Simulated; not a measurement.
# Ge8Er4Ir4, PBEsol: a self-consistent calculation at fixed positions

Program: an electronic-structure code (development build), plane waves with its own PAW datasets. The cell is a slab in vacuum. It was generated, and needn't be a real material.

## Input

Lengths are in Å, energies in eV and positions fractional. Keys for the starting density, mixing and convergence are left out.

```yaml
crystal:
  lattice:
    - [8.966834, 0.0, 0.0]
    - [-4.430419, 8.055679, 0.0]
    - [0.0, 0.0, 20.66608985]
  atoms:
    - { symbol: Ge, position: [0.642721, 0.307152, 0.5886982] }
    - { symbol: Ge, position: [0.418953, 0.800573, 0.41524704] }
    - { symbol: Er, position: [0.745424, 0.456735, 0.46043154] }
    - { symbol: Er, position: [0.328879, 0.687825, 0.55070767] }
    - { symbol: Ge, position: [0.985786, 0.700506, 0.55374906] }
    - { symbol: Ge, position: [0.358613, 0.453211, 0.46894566] }
    - { symbol: Ge, position: [0.106445, 0.490173, 0.45905215] }
    - { symbol: Ge, position: [0.699251, 0.690083, 0.54121284] }
    - { symbol: Ir, position: [0.950696, 0.419097, 0.56292046] }
    - { symbol: Ir, position: [0.611762, 0.76388, 0.44075659] }
    - { symbol: Ir, position: [0.100663, 0.737004, 0.41514377] }
    - { symbol: Ir, position: [0.441149, 0.402965, 0.5667392] }
    - { symbol: Ge, position: [0.085936, 0.274629, 0.58741087] }
    - { symbol: Ge, position: [0.942086, 0.870655, 0.4113018] }
    - { symbol: Er, position: [0.772924, 0.107421, 0.50772876] }
    - { symbol: Er, position: [0.309633, 0.085911, 0.51034985] }
kpoints:
  mp_grid: { grid: [3, 3, 1], shift: [0.0, 0.0, 0.0] }
magnetization:
  spin_polarized: false
scf:
  occupations: { method: fermi_dirac }
  lower_state_search: "off"
hamiltonian:
  pseudopotentials: { kind: paw }
  xc: pbesol
efield:
  axis: 3
  dipole_correction: true
basis:
  ecutwfc: 420
```

## Result

- Free energy: -129109.1474 eV per cell, -8069.3217 eV per atom (its zero depends on the PAW datasets)
- Energy extrapolated to zero smearing: -129107.9184 eV per cell
- Valence electrons: 268
- k-points at the start of the run: 5
- Spin: not polarised

Electrons near each atom are the smooth valence density's integral over a sphere (radii in Å: Ge 1.40, Er 1.40, Ir 1.40). The spheres may overlap, only waves up to 11 Å⁻¹ are summed, and the values aren't ionic charges.

| Atom | Electrons |
|---|---|
| Ge 1 | 13.01 |
| Ge 2 | 13.74 |
| Er 3 | 20.04 |
| Er 4 | 20.05 |
| Ge 5 | 12.91 |
| Ge 6 | 13.21 |
| Ge 7 | 13.20 |
| Ge 8 | 13.03 |
| Ir 9 | 16.29 |
| Ir 10 | 16.39 |
| Ir 11 | 15.94 |
| Ir 12 | 16.09 |
| Ge 13 | 13.01 |
| Ge 14 | 12.89 |
| Er 15 | 20.00 |
| Er 16 | 19.92 |

Long-wave Fourier components of the smooth valence density, as the integral over the cell of the density times exp(-iG·r), in electrons:

| h k l | d, Å | Re | Im |
|---|---|---|---|
| 0 0 1 | 20.666 | -247 | 4.70 |
| 0 0 2 | 10.333 | 190 | -9.21 |
| 0 1 0 | 8.056 | -48.8 | 21.8 |
| 1 0 0 | 7.857 | 1.22 | 0.67 |
| 1 -1 0 | 7.813 | -14.2 | 0.43 |
| 0 1 1 | 7.506 | 75.6 | -31.7 |
| 0 1 -1 | 7.506 | 14.3 | -5.37 |
| 1 0 1 | 7.344 | 0.41 | -3.59 |
| 1 0 -1 | 7.344 | 0.75 | 1.06 |
| 1 -1 1 | 7.308 | 12.0 | -1.40 |
| 1 -1 -1 | 7.308 | 14.0 | -0.59 |
| 0 0 3 | 6.889 | -114 | 13.1 |
| 0 1 2 | 6.353 | -84.0 | 30.8 |
| 0 1 -2 | 6.353 | 15.4 | -11.3 |

This state isn't known to be the ground state. Spin polarisation was switched off, and a magnetic state may lie much lower.
